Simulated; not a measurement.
# Be4Se4, PBE: a self-consistent calculation at fixed positions

Program: an electronic-structure code (development build), plane waves with its own PAW datasets. The cell is strained, with displaced atoms. It was generated, and needn't be a real material.

## Input

Lengths are in Å, energies in eV and positions fractional. Keys for the starting density, mixing and convergence are left out.

```yaml
crystal:
  lattice:
    - [-2.64887, 5.224845, 2.575956]
    - [2.596047, -2.666085, 5.206414]
    - [2.503743, 2.546644, -0.013569]
  atoms:
    - { symbol: Be, position: [0.009654, 0.053151, 0.967674] }
    - { symbol: Be, position: [0.978723, 0.460833, 0.537775] }
    - { symbol: Be, position: [0.486589, 0.757505, 0.787393] }
    - { symbol: Be, position: [0.463697, 0.268536, 0.194188] }
    - { symbol: Se, position: [0.115477, 0.171586, 0.475375] }
    - { symbol: Se, position: [0.135601, 0.686164, 0.90645] }
    - { symbol: Se, position: [0.600905, 0.909836, 0.130583] }
    - { symbol: Se, position: [0.615637, 0.445977, 0.722007] }
kpoints:
  mp_grid: { grid: [3, 3, 5], shift: [0.5, 0.0, 0.0] }
magnetization:
  spin_polarized: false
scf:
  occupations: { method: fermi_dirac }
  lower_state_search: "off"
hamiltonian:
  pseudopotentials: { kind: paw }
  xc: pbe
basis:
  ecutwfc: 420
```

## Result

- Free energy: -22250.0991 eV per cell, -2781.2624 eV per atom (its zero depends on the PAW datasets)
- Energy extrapolated to zero smearing: -22250.0991 eV per cell
- Valence electrons: 72
- k-points at the start of the run: 23
- Spin: not polarised

Electrons near each atom are the smooth valence density's integral over a sphere (radii in Å: Be 1.31, Se 1.40). The spheres may overlap, only waves up to 11 Å⁻¹ are summed, and the values aren't ionic charges.

| Atom | Electrons |
|---|---|
| Be 1 | 2.50 |
| Be 2 | 2.03 |
| Be 3 | 2.89 |
| Be 4 | 2.25 |
| Se 5 | 15.53 |
| Se 6 | 15.18 |
| Se 7 | 15.33 |
| Se 8 | 15.33 |

Long-wave Fourier components of the smooth valence density, as its integral over the cell times exp(-iG·r), in electrons:

| h k l | d, Å | Re | Im |
|---|---|---|---|
| 0 1 0 | 6.290 | -0.40 | 2.86 |
| 1 0 0 | 6.019 | -2.16 | -2.59 |
| 1 -1 0 | 4.813 | 1.59 | 1.74 |
| 1 1 0 | 3.997 | 1.62 | -5.47 |
| 1 0 1 | 3.432 | -6.67 | 5.05 |
| 0 0 1 | 3.415 | 4.59 | 8.14 |
| 0 2 0 | 3.145 | -0.73 | -0.07 |
| 1 -1 1 | 3.099 | -3.14 | 2.64 |
| 0 1 1 | 3.051 | 0.28 | 2.54 |
| 1 -2 0 | 3.025 | 4.84 | 43.9 |
| 2 0 0 | 3.009 | 6.57 | -42.7 |
| 0 1 -1 | 2.953 | 0.46 | 42.0 |
| 2 -1 0 | 2.933 | 0.26 | 1.67 |
| 1 1 1 | 2.933 | -3.20 | 40.4 |

This state isn't known to be the ground state.
